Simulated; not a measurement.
# Cs4Hg4F12, a composed functional: a self-consistent calculation at fixed positions

Program: an electronic-structure code (development build), plane waves with its own PAW datasets. The cell is strained, with displaced atoms. It was generated, and needn't be a real material.

## Input

Lengths are in Å, energies in eV and positions fractional. Keys for the starting density, mixing and convergence are left out.

```yaml
crystal:
  lattice:
    - [8.718068, 0.006466, 0.143151]
    - [0.006466, 8.471544, 0.013327]
    - [0.071575, 0.006664, 4.693181]
  atoms:
    - { symbol: Cs, position: [0.004016, 0.006721, 0.971081] }
    - { symbol: Cs, position: [0.996262, 0.497214, 0.998461] }
    - { symbol: Cs, position: [0.500855, 0.984259, 0.99334] }
    - { symbol: Cs, position: [0.502726, 0.500948, 0.996855] }
    - { symbol: Hg, position: [0.251991, 0.251115, 0.497578] }
    - { symbol: Hg, position: [0.244837, 0.742156, 0.495568] }
    - { symbol: Hg, position: [0.737982, 0.253574, 0.51064] }
    - { symbol: Hg, position: [0.7421, 0.740899, 0.496447] }
    - { symbol: F, position: [0.994477, 0.250574, 0.487284] }
    - { symbol: F, position: [0.002721, 0.748664, 0.495212] }
    - { symbol: F, position: [0.507042, 0.249376, 0.509917] }
    - { symbol: F, position: [0.490091, 0.755973, 0.512134] }
    - { symbol: F, position: [0.250343, 0.008234, 0.509117] }
    - { symbol: F, position: [0.243459, 0.496456, 0.506524] }
    - { symbol: F, position: [0.737144, 0.002268, 0.50153] }
    - { symbol: F, position: [0.738002, 0.492636, 0.49835] }
    - { symbol: F, position: [0.248971, 0.24747, 0.007786] }
    - { symbol: F, position: [0.248169, 0.746785, 0.998558] }
    - { symbol: F, position: [0.749643, 0.243875, 0.012541] }
    - { symbol: F, position: [0.75034, 0.748365, 0.990897] }
kpoints:
  mp_grid: { grid: [2, 2, 4], shift: [0.0, 0.5, 0.5] }
magnetization:
  spin_polarized: false
scf:
  occupations: { method: fermi_dirac, width: 0.013 }
  lower_state_search: "off"
hamiltonian:
  pseudopotentials: { kind: paw }
  xc: { exchange: r2scan, correlation: pbe }
basis:
  ecutwfc: 500
```

## Result

- Free energy: -87771.0204 eV per cell, -4388.5510 eV per atom (its zero depends on the PAW datasets)
- Energy extrapolated to zero smearing: -87771.0204 eV per cell
- Valence electrons: 200
- k-points at the start of the run: 8
- Spin: not polarised

Electrons near each atom are the smooth valence density's integral over a sphere (radii in Å: Cs 1.40, Hg 1.40, F 0.96). The spheres may overlap, only waves up to 11 Å⁻¹ are summed, and the values aren't ionic charges.

| Atom | Electrons |
|---|---|
| Cs 1 | 6.72 |
| Cs 2 | 6.72 |
| Cs 3 | 6.72 |
| Cs 4 | 6.72 |
| Hg 5 | 18.62 |
| Hg 6 | 18.60 |
| Hg 7 | 18.74 |
| Hg 8 | 18.51 |
| F 9 | 6.74 |
| F 10 | 6.75 |
| F 11 | 6.79 |
| F 12 | 6.76 |
| F 13 | 6.77 |
| F 14 | 6.79 |
| F 15 | 6.75 |
| F 16 | 6.81 |
| F 17 | 6.73 |
| F 18 | 6.73 |
| F 19 | 6.73 |
| F 20 | 6.73 |

Long-wave Fourier components of the smooth valence density, as the integral over the cell of the density times exp(-iG·r), in electrons:

| h k l | d, Å | Re | Im |
|---|---|---|---|
| 1 0 0 | 8.715 | -2.59 | 0.06 |
| 0 1 0 | 8.472 | -2.11 | -0.69 |
| 1 1 0 | 6.079 | 0.33 | -0.35 |
| 1 -1 0 | 6.070 | -1.58 | -0.81 |
| 0 0 1 | 4.691 | -67.8 | 1.83 |
| 2 0 0 | 4.357 | -66.9 | -6.99 |
| 0 2 0 | 4.236 | -67.0 | -2.36 |
| 1 0 1 | 4.186 | 1.56 | -0.80 |
| 0 1 1 | 4.109 | 1.87 | 2.28 |
| 0 1 -1 | 4.099 | 1.94 | -0.06 |
| 1 0 -1 | 4.077 | 3.08 | 1.18 |
| 2 1 0 | 3.877 | 1.83 | 1.33 |
| 2 -1 0 | 3.873 | 2.14 | -0.66 |
| 1 2 0 | 3.812 | -0.07 | -1.36 |

This state isn't known to be the ground state.
